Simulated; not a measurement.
# Ba3MgSc2O9, a composed functional: a self-consistent calculation at fixed positions

Program: an electronic-structure code (development build), plane waves with its own PAW datasets. The cell is a known structure type with other elements put in, then strained and with its atoms displaced. It was generated, and needn't be a real material.

## Input

Lengths are in Å, energies in eV and positions fractional. Keys for the starting density, mixing and convergence are left out.

```yaml
crystal:
  lattice:
    - [5.923298, 0.05944, 0.032565]
    - [-2.910172, 5.248208, 0.01213]
    - [0.039963, 0.040261, 7.322257]
  atoms:
    - { symbol: Ba, position: [0.345878, 0.663742, 0.670096] }
    - { symbol: Ba, position: [0.671361, 0.35556, 0.33248] }
    - { symbol: Ba, position: [0.010431, 0.011232, 0.996248] }
    - { symbol: Mg, position: [0.990755, 0.0032, 0.499005] }
    - { symbol: Sc, position: [0.319929, 0.66066, 0.186654] }
    - { symbol: Sc, position: [0.670222, 0.336613, 0.827499] }
    - { symbol: O, position: [0.490872, 0.006096, 0.00652] }
    - { symbol: O, position: [0.00257, 0.507195, 0.992343] }
    - { symbol: O, position: [0.496908, 0.494546, 0.993866] }
    - { symbol: O, position: [0.166303, 0.339734, 0.326605] }
    - { symbol: O, position: [0.66388, 0.838357, 0.328597] }
    - { symbol: O, position: [0.157767, 0.820585, 0.330028] }
    - { symbol: O, position: [0.320447, 0.171375, 0.67679] }
    - { symbol: O, position: [0.831003, 0.652323, 0.674583] }
    - { symbol: O, position: [0.839966, 0.185228, 0.680901] }
kpoints:
  mp_grid: { grid: [4, 4, 3], shift: [0.0, 0.0, 0.0] }
magnetization:
  spin_polarized: false
scf:
  occupations: { method: fermi_dirac, width: 0.04 }
  lower_state_search: "off"
hamiltonian:
  pseudopotentials: { kind: paw }
  xc: { exchange: r2scan, correlation: pbe }
basis:
  ecutwfc: 500
```

## Result

- Free energy: -29232.2091 eV per cell, -1948.8139 eV per atom (its zero depends on the PAW datasets)
- Energy extrapolated to zero smearing: -29232.1530 eV per cell
- Valence electrons: 116
- k-points at the start of the run: 26
- Spin: not polarised

Electrons near each atom are the smooth valence density's integral over a sphere (radii in Å: Ba 1.40, Mg 1.40, Sc 1.40, O 0.95). The spheres may overlap, only waves up to 11 Å⁻¹ are summed, and the values aren't ionic charges.

| Atom | Electrons |
|---|---|
| Ba 1 | 7.33 |
| Ba 2 | 7.33 |
| Ba 3 | 7.33 |
| Mg 4 | 9.26 |
| Sc 5 | 10.17 |
| Sc 6 | 10.25 |
| O 7 | 5.56 |
| O 8 | 5.59 |
| O 9 | 5.59 |
| O 10 | 5.64 |
| O 11 | 5.60 |
| O 12 | 5.63 |
| O 13 | 5.57 |
| O 14 | 5.60 |
| O 15 | 5.62 |

Long-wave Fourier components of the smooth valence density, as its integral over the cell times exp(-iG·r), in electrons:

| h k l | d, Å | Re | Im |
|---|---|---|---|
| 0 0 1 | 7.322 | 0.80 | 0.38 |
| 0 1 0 | 5.277 | -3.09 | -0.83 |
| 1 0 0 | 5.209 | 1.13 | -0.51 |
| 1 -1 0 | 5.122 | -0.03 | -0.07 |
| 0 1 1 | 4.303 | 3.21 | -1.71 |
| 1 0 1 | 4.274 | -23.2 | -0.87 |
| 0 1 -1 | 4.259 | -23.3 | -0.91 |
| 1 0 -1 | 4.215 | 1.56 | -0.79 |
| 1 -1 1 | 4.205 | 0.65 | -1.04 |
| 1 -1 -1 | 4.189 | -23.2 | -2.73 |
| 0 0 2 | 3.661 | -4.35 | 2.37 |
| 1 1 0 | 3.051 | 16.6 | -0.65 |
| 0 1 2 | 3.023 | 16.6 | -1.45 |
| 1 0 2 | 3.016 | 0.86 | 0.74 |

This state isn't known to be the ground state.
